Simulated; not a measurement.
# Cu4Sc4O8, PBE +U: a self-consistent calculation at fixed positions

Program: an electronic-structure code (development build), plane waves with its own PAW datasets. The cell matches entry 4000159 of the Crystallography Open Database, at 0.971 times its volume per atom.

## Input

Lengths are in Å, energies in eV and positions fractional. Keys for the starting density, mixing and convergence are left out.

```yaml
crystal:
  lattice:
    - [1.59253, 2.7583388, 0.0]
    - [4.77759, -2.7583388, 0.0]
    - [0.0, 0.0, 11.29585232]
  atoms:
    - { symbol: Cu, position: [0.0, 0.3333, 0.25] }
    - { symbol: Cu, position: [0.5, 0.8333, 0.25] }
    - { symbol: Cu, position: [0.49995, 0.16665, 0.75] }
    - { symbol: Cu, position: [0.99995, 0.66665, 0.75] }
    - { symbol: Sc, position: [0.0, 0.0, 0.0] }
    - { symbol: Sc, position: [0.5, 0.5, 0.0] }
    - { symbol: Sc, position: [0.0, 0.0, 0.5] }
    - { symbol: Sc, position: [0.5, 0.5, 0.5] }
    - { symbol: O, position: [0.0, 0.3333, 0.08945] }
    - { symbol: O, position: [0.5, 0.8333, 0.08945] }
    - { symbol: O, position: [0.49995, 0.16665, 0.58945] }
    - { symbol: O, position: [0.99995, 0.66665, 0.58945] }
    - { symbol: O, position: [0.0, 0.3333, 0.41055] }
    - { symbol: O, position: [0.5, 0.8333, 0.41055] }
    - { symbol: O, position: [5.0e-05, 0.66665, 0.91055] }
    - { symbol: O, position: [0.50005, 0.16665, 0.91055] }
kpoints:
  mp_grid: { grid: [6, 3, 2], shift: [0.5, 0.5, 0.5] }
magnetization:
  spin_polarized: true
scf:
  occupations: { method: cold, width: 0.0184 }
hamiltonian:
  pseudopotentials: { kind: paw }
  xc: pbe
  hubbard:
    projectors: atomic
    sites:
      - { species: Cu, l: d, u_eff: 5.1 }
      - { species: O, l: p, u_eff: 4.79 }
basis:
  ecutwfc: 420
```

## Result

- Free energy: -39592.2106 eV per cell, -2474.5132 eV per atom (its zero depends on the PAW datasets)
- Energy extrapolated to zero smearing: -39592.2106 eV per cell
- Valence electrons: 168
- k-points at the start of the run: 18
- Spin: collinear, with every site's spin moment under 0.01 μB

Electrons near each atom are the smooth valence density's integral over a sphere (radii in Å: Cu 1.40, Sc 1.40, O 0.95). The spheres may overlap, only waves up to 11 Å⁻¹ are summed, and the values aren't ionic charges.

| Atom | Electrons |
|---|---|
| Cu 1 | 19.14 |
| Cu 2 | 19.14 |
| Cu 3 | 19.14 |
| Cu 4 | 19.14 |
| Sc 5 | 10.01 |
| Sc 6 | 10.01 |
| Sc 7 | 10.01 |
| Sc 8 | 10.01 |
| O 9 | 5.85 |
| O 10 | 5.85 |
| O 11 | 5.85 |
| O 12 | 5.85 |
| O 13 | 5.85 |
| O 14 | 5.85 |
| O 15 | 5.85 |
| O 16 | 5.85 |

Long-wave Fourier components of the smooth valence density, as its integral over the cell times exp(-iG·r), in electrons:

| h k l | d, Å | Re | Im |
|---|---|---|---|
| 0 0 2 | 5.648 | -14.3 | 0.00 |
| 0 0 4 | 2.824 | 58.9 | 0.00 |
| 0 2 0 | 2.758 | -22.0 | -0.01 |
| 1 1 0 | 2.758 | -22.0 | -0.01 |
| 1 -1 0 | 2.758 | -22.0 | 0.00 |
| 0 2 1 | 2.680 | 63.2 | 0.02 |
| 0 2 -1 | 2.680 | -63.2 | -0.02 |
| 1 1 1 | 2.680 | -63.2 | -0.02 |
| 1 1 -1 | 2.680 | 63.2 | 0.02 |
| 1 -1 1 | 2.680 | 63.2 | 0.00 |
| 1 -1 -1 | 2.680 | -63.2 | 0.00 |
| 0 2 2 | 2.478 | 40.6 | 0.01 |
| 0 2 -2 | 2.478 | 40.6 | 0.01 |
| 1 1 2 | 2.478 | 40.6 | 0.01 |

This state isn't known to be the ground state.
